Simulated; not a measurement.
# Sn2As2Na2, a composed functional: a self-consistent calculation at fixed positions

Program: an electronic-structure code (development build), plane waves with its own PAW datasets. The cell matches entry 4003855 of the Crystallography Open Database, at 1.033 times its volume per atom.

## Input

Lengths are in Å, energies in eV and positions fractional. Keys for the starting density, mixing and convergence are left out.

```yaml
crystal:
  lattice:
    - [2.029115, 3.514527, 0.0]
    - [-2.029115, 3.514527, 0.0]
    - [0.0, 0.0, 11.892683]
  atoms:
    - { symbol: Sn, position: [0.0, 0.0, 0.35787] }
    - { symbol: Sn, position: [0.0, 0.0, 0.85787] }
    - { symbol: As, position: [0.33333, 0.33334, 0.4737] }
    - { symbol: As, position: [0.66667, 0.66666, 0.9737] }
    - { symbol: Na, position: [0.66667, 0.66666, 0.6437] }
    - { symbol: Na, position: [0.33333, 0.33334, 0.1437] }
kpoints:
  mp_grid: { grid: [5, 5, 2], shift: [0.0, 0.0, 0.5] }
magnetization:
  spin_polarized: false
scf:
  occupations: { method: fermi_dirac }
  lower_state_search: "off"
hamiltonian:
  pseudopotentials: { kind: paw }
  xc:
    exchange: { pbe: { weight: 1.0, kappa: 0.895, mu: 0.2733 } }
    correlation: pbe
basis:
  ecutwfc: 420
```

## Result

- Free energy: -24898.7088 eV per cell, -4149.7848 eV per atom (its zero depends on the PAW datasets)
- Energy extrapolated to zero smearing: -24898.7055 eV per cell
- Valence electrons: 76
- k-points at the start of the run: 5
- Spin: not polarised

Electrons near each atom are the smooth valence density's integral over a sphere (radii in Å: Sn 1.40, As 1.40, Na 1.40). The spheres may overlap, only waves up to 11 Å⁻¹ are summed, and the values aren't ionic charges.

| Atom | Electrons |
|---|---|
| Sn 1 | 12.23 |
| Sn 2 | 12.23 |
| As 3 | 14.06 |
| As 4 | 14.06 |
| Na 5 | 8.21 |
| Na 6 | 8.21 |

Long-wave Fourier components of the smooth valence density, as its integral over the cell times exp(-iG·r), in electrons:

| h k l | d, Å | Re | Im |
|---|---|---|---|
| 0 0 2 | 5.946 | 16.5 | 16.2 |
| 1 1 0 | 3.514 | 0.38 | 0.00 |
| 0 1 0 | 3.514 | 0.38 | 0.00 |
| 1 0 0 | 3.514 | 0.38 | 0.00 |
| 1 1 1 | 3.370 | 12.5 | -11.2 |
| 1 1 -1 | 3.370 | -12.5 | -11.2 |
| 0 1 1 | 3.370 | -12.5 | 11.2 |
| 0 1 -1 | 3.370 | 12.5 | 11.2 |
| 1 0 1 | 3.370 | -12.5 | 11.2 |
| 1 0 -1 | 3.370 | 12.5 | 11.2 |
| 1 1 2 | 3.026 | -11.7 | 19.2 |
| 1 1 -2 | 3.026 | -11.7 | -19.2 |
| 0 1 2 | 3.026 | -11.7 | 19.2 |
| 0 1 -2 | 3.026 | -11.7 | -19.2 |

This state isn't known to be the ground state.
